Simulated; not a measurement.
# Sr3Na3As3, a composed functional: a self-consistent calculation at fixed positions

Program: an electronic-structure code (development build), plane waves with its own PAW datasets. The cell is a crystal's, with a point defect. It was generated, and needn't be a real material.

## Input

Lengths are in Å, energies in eV and positions fractional. Keys for the starting density, mixing and convergence are left out.

```yaml
crystal:
  lattice:
    - [3.884461, 6.757185, -0.003783]
    - [-3.872526, 6.750294, 0.017147]
    - [-0.012258, 0.004519, 4.529854]
  atoms:
    - { symbol: Sr, position: [0.587109, 0.414761, 0.471959] }
    - { symbol: Sr, position: [0.415477, 0.009786, 0.523404] }
    - { symbol: Sr, position: [0.993561, 0.588407, 0.514516] }
    - { symbol: Na, position: [0.988229, 0.015017, 0.523292] }
    - { symbol: As, position: [0.335632, 0.346226, 0.967767] }
    - { symbol: As, position: [0.679273, 0.663193, 0.015625] }
    - { symbol: As, position: [0.247788, 0.76045, 0.002117] }
    - { symbol: Na, position: [0.765061, 0.008343, 0.986022] }
    - { symbol: Na, position: [0.007836, 0.255327, 0.981307] }
kpoints:
  mp_grid: { grid: [3, 3, 4], shift: [0.0, 0.5, 0.5] }
magnetization:
  spin_polarized: false
scf:
  occupations: { method: fermi_dirac }
  lower_state_search: "off"
hamiltonian:
  pseudopotentials: { kind: paw }
  xc: { exchange: r2scan, correlation: pbesol }
basis:
  ecutwfc: 500
```

## Result

- Free energy: -29772.6591 eV per cell, -3308.0732 eV per atom (its zero depends on the PAW datasets)
- Energy extrapolated to zero smearing: -29772.5812 eV per cell
- Valence electrons: 102
- k-points at the start of the run: 18
- Spin: not polarised

Electrons near each atom are the smooth valence density's integral over a sphere (radii in Å: Sr 1.40, Na 1.40, As 1.40). The spheres may overlap, only waves up to 11 Å⁻¹ are summed, and the values aren't ionic charges.

| Atom | Electrons |
|---|---|
| Sr 1 | 8.03 |
| Sr 2 | 8.01 |
| Sr 3 | 8.04 |
| Na 4 | 8.45 |
| As 5 | 14.08 |
| As 6 | 14.08 |
| As 7 | 13.88 |
| Na 8 | 8.37 |
| Na 9 | 8.39 |

Long-wave Fourier components of the smooth valence density, as the integral over the cell of the density times exp(-iG·r), in electrons:

| h k l | d, Å | Re | Im |
|---|---|---|---|
| 1 1 0 | 6.754 | 2.95 | 0.30 |
| 1 0 0 | 6.732 | -1.42 | -4.30 |
| 0 1 0 | 6.721 | -3.78 | 4.41 |
| 0 0 1 | 4.530 | 25.0 | 4.20 |
| 2 1 0 | 3.897 | 15.2 | -8.94 |
| 1 2 0 | 3.891 | 18.6 | 5.83 |
| 1 -1 0 | 3.878 | 12.4 | 2.45 |
| 0 1 1 | 3.766 | -4.42 | 7.56 |
| 1 1 1 | 3.765 | -4.67 | -1.65 |
| 1 0 -1 | 3.765 | -8.95 | -6.73 |
| 1 1 -1 | 3.759 | 0.81 | 1.71 |
| 1 0 1 | 3.752 | -2.62 | -2.93 |
| 0 1 -1 | 3.747 | -11.0 | 3.18 |
| 2 2 0 | 3.377 | 3.81 | 3.11 |

This state isn't known to be the ground state.
